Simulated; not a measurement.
# GeBr2, PBEsol: a self-consistent calculation at fixed positions

Program: an electronic-structure code (development build), plane waves with its own PAW datasets. The cell is a known structure type with other elements put in, at an estimated volume, with no exact symmetry. It was generated, and needn't be a real material.

## Input

Lengths are in Å, energies in eV and positions fractional. Keys for the starting density, mixing and convergence are left out.

```yaml
crystal:
  lattice:
    - [3.83044986, 0.08967155, -0.04837181]
    - [-1.83756652, 3.26864335, 0.11008223]
    - [-0.0794761, 0.16296514, 5.98671645]
  atoms:
    - { symbol: Ge, position: [0.051958, 0.959917, 0.995356] }
    - { symbol: Br, position: [0.265134, 0.647123, 0.214255] }
    - { symbol: Br, position: [0.625468, 0.399961, 0.789953] }
kpoints:
  mp_grid: { grid: [5, 5, 3], shift: [0.0, 0.5, 0.0] }
magnetization:
  spin_polarized: false
scf:
  occupations: { method: fermi_dirac }
  lower_state_search: "off"
hamiltonian:
  pseudopotentials: { kind: paw }
  xc: pbesol
basis:
  ecutwfc: 420
```

## Result

- Free energy: -9725.9986 eV per cell, -3241.9995 eV per atom (its zero depends on the PAW datasets)
- Energy extrapolated to zero smearing: -9725.9972 eV per cell
- Valence electrons: 28
- k-points at the start of the run: 38
- Spin: not polarised

Electrons near each atom are the smooth valence density's integral over a sphere (radii in Å: Ge 1.40, Br 1.40). The spheres may overlap, only waves up to 11 Å⁻¹ are summed, and the values aren't ionic charges.

| Atom | Electrons |
|---|---|
| Ge 1 | 13.39 |
| Br 2 | 6.37 |
| Br 3 | 6.25 |

Long-wave Fourier components of the smooth valence density, as its integral over the cell times exp(-iG·r), in electrons:

| h k l | d, Å | Re | Im |
|---|---|---|---|
| 0 0 1 | 5.979 | 15.0 | 0.34 |
| 1 0 0 | 3.383 | 6.94 | -4.19 |
| 0 1 0 | 3.307 | 5.12 | 3.18 |
| 1 -1 0 | 3.245 | 6.47 | -6.37 |
| 0 0 2 | 2.989 | 4.64 | 0.68 |
| 0 1 1 | 2.962 | 12.0 | 2.11 |
| 1 0 1 | 2.948 | 4.05 | -4.54 |
| 1 0 -1 | 2.940 | 13.0 | -1.73 |
| 1 -1 -1 | 2.914 | 3.20 | -7.95 |
| 0 1 -1 | 2.830 | 4.80 | 2.63 |
| 1 -1 1 | 2.794 | 11.5 | -2.75 |
| 0 1 2 | 2.280 | 10.4 | 1.97 |
| 1 -1 -2 | 2.256 | 6.14 | -4.98 |
| 1 0 2 | 2.244 | 7.58 | -2.14 |

This state isn't known to be the ground state.
